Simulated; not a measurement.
# B8Te4Zn20, r2SCAN: a self-consistent calculation at fixed positions

Program: an electronic-structure code (development build), plane waves with its own PAW datasets. The cell is disordered. It was generated, and needn't be a real material.

## Input

Lengths are in Å, energies in eV and positions fractional. Keys for the starting density, mixing and convergence are left out.

```yaml
crystal:
  lattice:
    - [8.240246, 1.064437, -1.882674]
    - [-1.879543, 7.408859, -0.709819]
    - [0.525201, -0.654241, 6.75867]
  atoms:
    - { symbol: B, position: [0.28367, 0.860001, 0.469543] }
    - { symbol: B, position: [0.800514, 0.962947, 0.276827] }
    - { symbol: B, position: [0.578671, 0.915118, 0.306886] }
    - { symbol: B, position: [0.116904, 0.170708, 0.97348] }
    - { symbol: B, position: [0.86616, 0.644343, 0.396799] }
    - { symbol: B, position: [0.686942, 0.920592, 0.667387] }
    - { symbol: B, position: [0.266474, 0.669808, 0.220461] }
    - { symbol: B, position: [0.885436, 0.008476, 0.964775] }
    - { symbol: Te, position: [0.056657, 0.888116, 0.759496] }
    - { symbol: Te, position: [0.446349, 0.691408, 0.636994] }
    - { symbol: Te, position: [0.220647, 0.969018, 0.156774] }
    - { symbol: Te, position: [0.478434, 0.063568, 0.919135] }
    - { symbol: Zn, position: [0.226079, 0.123504, 0.625772] }
    - { symbol: Zn, position: [0.743797, 0.641051, 0.662486] }
    - { symbol: Zn, position: [0.697239, 0.310097, 0.610106] }
    - { symbol: Zn, position: [0.641011, 0.39402, 0.954074] }
    - { symbol: Zn, position: [0.028566, 0.88244, 0.38188] }
    - { symbol: Zn, position: [0.31523, 0.382869, 0.121285] }
    - { symbol: Zn, position: [0.37778, 0.430181, 0.807186] }
    - { symbol: Zn, position: [0.482524, 0.171307, 0.317934] }
    - { symbol: Zn, position: [0.083155, 0.388306, 0.701926] }
    - { symbol: Zn, position: [0.503574, 0.643206, 0.125247] }
    - { symbol: Zn, position: [0.897672, 0.103781, 0.599944] }
    - { symbol: Zn, position: [0.122668, 0.614248, 0.496625] }
    - { symbol: Zn, position: [0.667108, 0.826038, 0.960562] }
    - { symbol: Zn, position: [0.031752, 0.19457, 0.323969] }
    - { symbol: Zn, position: [0.642002, 0.45396, 0.321585] }
    - { symbol: Zn, position: [0.975787, 0.696167, 0.029976] }
    - { symbol: Zn, position: [0.926594, 0.364093, 0.971821] }
    - { symbol: Zn, position: [0.295174, 0.370127, 0.456741] }
    - { symbol: Zn, position: [0.755744, 0.195082, 0.151677] }
    - { symbol: Zn, position: [0.233787, 0.681829, 0.894838] }
kpoints:
  mp_grid: { grid: [2, 3, 3], shift: [0.0, 0.0, 0.5] }
magnetization:
  spin_polarized: false
scf:
  occupations: { method: fermi_dirac, width: 0.1373 }
  lower_state_search: "off"
hamiltonian:
  pseudopotentials: { kind: paw }
  xc: r2scan
basis:
  ecutwfc: 500
```

## Result

- Free energy: -95714.9040 eV per cell, -2991.0908 eV per atom (its zero depends on the PAW datasets)
- Energy extrapolated to zero smearing: -95714.5863 eV per cell
- Valence electrons: 328
- k-points at the start of the run: 10
- Spin: not polarised

Electrons near each atom are the smooth valence density's integral over a sphere (radii in Å: B 1.15, Te 1.40, Zn 1.40). The spheres may overlap, only waves up to 11 Å⁻¹ are summed, and the values aren't ionic charges.

| Atom | Electrons |
|---|---|
| B 1 | 2.83 |
| B 2 | 2.73 |
| B 3 | 2.48 |
| B 4 | 2.73 |
| B 5 | 2.48 |
| B 6 | 2.45 |
| B 7 | 2.68 |
| B 8 | 2.61 |
| Te 9 | 14.62 |
| Te 10 | 14.42 |
| Te 11 | 14.55 |
| Te 12 | 14.35 |
| Zn 13 | 11.73 |
| Zn 14 | 11.67 |
| Zn 15 | 11.42 |
| Zn 16 | 11.68 |
| Zn 17 | 12.15 |
| Zn 18 | 11.64 |
| Zn 19 | 11.90 |
| Zn 20 | 11.74 |
| Zn 21 | 11.65 |
| Zn 22 | 11.80 |
| Zn 23 | 11.72 |
| Zn 24 | 11.75 |
| Zn 25 | 11.81 |
| Zn 26 | 11.61 |
| Zn 27 | 11.71 |
| Zn 28 | 11.41 |
| Zn 29 | 11.45 |
| Zn 30 | 11.81 |
| Zn 31 | 11.79 |
| Zn 32 | 11.91 |

Long-wave Fourier components of the smooth valence density, as its integral over the cell times exp(-iG·r), in electrons:

| h k l | d, Å | Re | Im |
|---|---|---|---|
| 1 0 0 | 8.340 | 1.74 | -19.4 |
| 0 1 0 | 7.450 | -10.3 | -12.1 |
| 0 0 1 | 6.558 | 9.37 | 12.6 |
| 1 -1 0 | 5.961 | 15.9 | -9.66 |
| 1 0 -1 | 5.678 | -20.9 | 3.32 |
| 0 1 -1 | 5.575 | 17.5 | 21.7 |
| 1 1 0 | 5.224 | 32.8 | 3.54 |
| 1 1 -1 | 4.757 | -10.3 | 9.56 |
| 1 0 1 | 4.755 | -17.1 | 17.6 |
| 1 -1 1 | 4.522 | -33.7 | -5.34 |
| 0 1 1 | 4.456 | -16.3 | -1.77 |
| 1 -1 -1 | 4.308 | -4.40 | -2.62 |
| 2 0 0 | 4.170 | 3.95 | -20.1 |
| 2 -1 0 | 3.863 | 0.62 | -15.9 |

This state isn't known to be the ground state.
